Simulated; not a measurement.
# WBr6, PBE with spin-orbit coupling: a self-consistent calculation at fixed positions

Program: an electronic-structure code (development build), plane waves with its own PAW datasets. The cell is a known structure type with other elements put in, at an estimated volume. It was generated, and needn't be a real material.

## Input

Lengths are in Å, energies in eV and positions fractional. Keys for the starting density, mixing and convergence are left out.

```yaml
crystal:
  lattice:
    - [3.24498296, 5.62047183, 0.0]
    - [-3.24498296, 5.62047183, 0.0]
    - [-3.24498296, 1.87348658, 5.92710391]
  atoms:
    - { symbol: W, position: [0.0, 0.0, 0.0], spin: 1, spin_axis: [-0.46276, 0.26718, 0.84526] }
    - { symbol: Br, position: [0.375, 0.84, 0.24] }
    - { symbol: Br, position: [0.785, 0.135, 0.24] }
    - { symbol: Br, position: [0.08, 0.545, 0.24] }
    - { symbol: Br, position: [0.625, 0.16, 0.76] }
    - { symbol: Br, position: [0.215, 0.865, 0.76] }
    - { symbol: Br, position: [0.92, 0.455, 0.76] }
kpoints:
  mp_grid: { grid: [4, 4, 3], shift: [0.0, 0.5, 0.5] }
magnetization:
  noncollinear: true
  spin_orbit: true
scf:
  occupations: { method: fermi_dirac }
hamiltonian:
  pseudopotentials: { kind: paw_fr }
  xc: pbe
basis:
  ecutwfc: 420
```

## Result

- Free energy: -27113.5582 eV per cell, -3873.3655 eV per atom (its zero depends on the PAW datasets)
- Energy extrapolated to zero smearing: -27113.5546 eV per cell
- Valence electrons: 56
- k-points at the start of the run: 24
- Spin: spinor wavefunctions, with every site's spin moment under 0.01 μB

Electrons near each atom are the smooth valence density's integral over a sphere (radii in Å: W 1.40, Br 1.40). The spheres may overlap, only waves up to 11 Å⁻¹ are summed, and the values aren't ionic charges.

| Atom | Electrons |
|---|---|
| W 1 | 12.65 |
| Br 2 | 6.15 |
| Br 3 | 6.14 |
| Br 4 | 6.15 |
| Br 5 | 6.15 |
| Br 6 | 6.14 |
| Br 7 | 6.15 |

Long-wave Fourier components of the smooth valence density, as its integral over the cell times exp(-iG·r), in electrons:

| h k l | d, Å | Re | Im |
|---|---|---|---|
| 0 0 1 | 5.927 | 13.6 | 0.00 |
| 1 0 0 | 5.359 | 15.1 | 0.00 |
| 0 1 1 | 5.359 | 15.1 | 0.00 |
| 1 1 0 | 5.359 | 15.1 | 0.00 |
| 1 0 -1 | 4.751 | 12.6 | 0.00 |
| 0 1 0 | 4.751 | 12.6 | 0.00 |
| 1 1 1 | 4.751 | 12.6 | 0.00 |
| 1 1 -1 | 3.487 | 6.89 | 0.00 |
| 0 1 2 | 3.487 | 6.89 | 0.00 |
| 1 0 1 | 3.487 | 6.89 | 0.00 |
| 1 -1 -1 | 3.245 | -1.25 | 0.00 |
| 1 2 1 | 3.245 | -1.25 | 0.00 |
| 2 1 0 | 3.245 | -1.25 | 0.00 |
| 0 1 -1 | 3.005 | 5.06 | 0.00 |

This state isn't known to be the ground state.
